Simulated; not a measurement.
# PdCoO2, a composed functional: a self-consistent calculation at fixed positions

Program: an electronic-structure code (development build), plane waves with its own PAW datasets. The cell is strained, with displaced atoms. It was generated, and needn't be a real material.

## Input

Lengths are in Å, energies in eV and positions fractional. Keys for the starting density, mixing and convergence are left out.

```yaml
crystal:
  lattice:
    - [1.456256, 2.533306, 0.049779]
    - [-1.42622, 2.515965, 0.015491]
    - [0.061819, -1.604147, 5.909372]
  atoms:
    - { symbol: Pd, position: [0.982764, 0.95724, 0.983449] }
    - { symbol: Co, position: [0.518832, 0.439096, 0.525773] }
    - { symbol: O, position: [0.182545, 0.09278, 0.318642] }
    - { symbol: O, position: [0.962336, 0.807743, 0.653401] }
kpoints:
  mp_grid: { grid: [5, 5, 2], shift: [0, 0, 0] }
magnetization:
  spin_polarized: false
scf:
  occupations: { method: fermi_dirac }
hamiltonian:
  pseudopotentials: { kind: paw }
  xc:
    exchange: pbe
    correlation: pbe
    exx: [{ coeff: 0.193, omega: 0.994 }, { coeff: 0.126 }]
basis:
  ecutwfc: 420
```

## Result

The hybrid ran on the mesh above. Its free energy and density were then corrected to a 7×7×3 mesh, by adding the change that a PBE run showed between the two meshes.

- Free energy: -13230.7242 eV per cell, -3307.6811 eV per atom (its zero depends on the PAW datasets)
- Valence electrons: 47
- k-points at the start of the run: 26
- Spin: not polarised

Electrons near each atom are the smooth valence density's integral over a sphere (radii in Å: Pd 1.40, Co 1.39, O 0.95). The spheres may overlap, only waves up to 11 Å⁻¹ are summed, and the values aren't ionic charges.

| Atom | Electrons |
|---|---|
| Pd 1 | 17.42 |
| Co 2 | 17.99 |
| O 3 | 5.65 |
| O 4 | 5.90 |

Long-wave Fourier components of the smooth valence density, as its integral over the cell times exp(-iG·r), in electrons:

| h k l | d, Å | Re | Im |
|---|---|---|---|
| 0 0 1 | 5.928 | -4.91 | 3.59 |
| 0 0 2 | 2.964 | 18.6 | -2.25 |
| 1 0 0 | 2.502 | 3.83 | -0.20 |
| 1 1 -1 | 2.490 | 5.71 | -3.60 |
| 0 1 0 | 2.464 | 3.40 | -0.13 |
| 1 1 0 | 2.445 | 19.4 | 6.42 |
| 0 1 -1 | 2.403 | 21.3 | 7.80 |
| 1 0 -1 | 2.399 | 21.4 | -0.19 |
| 1 0 1 | 2.221 | 12.4 | 1.25 |
| 1 1 -2 | 2.171 | 11.2 | 8.84 |
| 0 1 1 | 2.166 | 11.7 | 2.72 |
| 1 1 1 | 2.084 | -8.28 | 2.96 |
| 0 1 -2 | 2.047 | -5.78 | -6.73 |
| 1 0 -2 | 2.022 | -6.50 | 0.63 |

This state isn't known to be the ground state.
